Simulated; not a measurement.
# Ge2RbAg2, PBE: a self-consistent calculation at fixed positions

Program: an electronic-structure code (development build), plane waves with its own PAW datasets. The cell is a known structure type with other elements put in, then strained and with its atoms displaced. It was generated, and needn't be a real material.

## Input

Lengths are in Å, energies in eV and positions fractional. Keys for the starting density, mixing and convergence are left out.

```yaml
crystal:
  lattice:
    - [0.040971, 4.53977, 0.028915]
    - [4.536329, 0.040971, 0.003186]
    - [2.284583, 2.253454, -5.827079]
  atoms:
    - { symbol: Ge, position: [0.36486, 0.340515, 0.245725] }
    - { symbol: Ge, position: [0.617293, 0.602738, 0.773954] }
    - { symbol: Rb, position: [0.009655, 0.991091, 0.011843] }
    - { symbol: Ag, position: [0.764316, 0.254441, 0.50442] }
    - { symbol: Ag, position: [0.199504, 0.733441, 0.518207] }
kpoints:
  mp_grid: { grid: [4, 4, 3], shift: [0.0, 0.0, 0.5] }
magnetization:
  spin_polarized: false
scf:
  occupations: { method: fermi_dirac }
  lower_state_search: "off"
hamiltonian:
  pseudopotentials: { kind: paw }
  xc: pbe
basis:
  ecutwfc: 420
```

## Result

- Free energy: -27037.9069 eV per cell, -5407.5814 eV per atom (its zero depends on the PAW datasets)
- Energy extrapolated to zero smearing: -27037.8514 eV per cell
- Valence electrons: 75
- k-points at the start of the run: 26
- Spin: not polarised

Electrons near each atom are the smooth valence density's integral over a sphere (radii in Å: Ge 1.40, Rb 1.40, Ag 1.40). The spheres may overlap, only waves up to 11 Å⁻¹ are summed, and the values aren't ionic charges.

| Atom | Electrons |
|---|---|
| Ge 1 | 12.76 |
| Ge 2 | 12.78 |
| Rb 3 | 7.48 |
| Ag 4 | 18.06 |
| Ag 5 | 18.08 |

Long-wave Fourier components of the smooth valence density, as its integral over the cell times exp(-iG·r), in electrons:

| h k l | d, Å | Re | Im |
|---|---|---|---|
| 0 0 1 | 5.843 | -24.4 | 1.74 |
| 1 0 0 | 4.249 | -3.89 | -0.55 |
| 0 1 0 | 4.230 | -11.3 | -2.48 |
| 0 1 1 | 4.227 | -11.3 | -2.21 |
| 1 0 1 | 4.213 | -16.5 | -0.90 |
| 1 1 1 | 3.238 | -1.66 | 0.98 |
| 1 -1 0 | 3.180 | -1.77 | -4.92 |
| 1 0 -1 | 2.975 | 10.4 | 0.38 |
| 0 1 -1 | 2.957 | 19.2 | 3.88 |
| 0 1 2 | 2.953 | 14.8 | 0.14 |
| 1 0 2 | 2.938 | 17.6 | -1.65 |
| 0 0 2 | 2.921 | 9.77 | -1.77 |
| 1 1 0 | 2.844 | 26.1 | 3.31 |
| 1 1 2 | 2.820 | 31.5 | 0.10 |

This state isn't known to be the ground state.
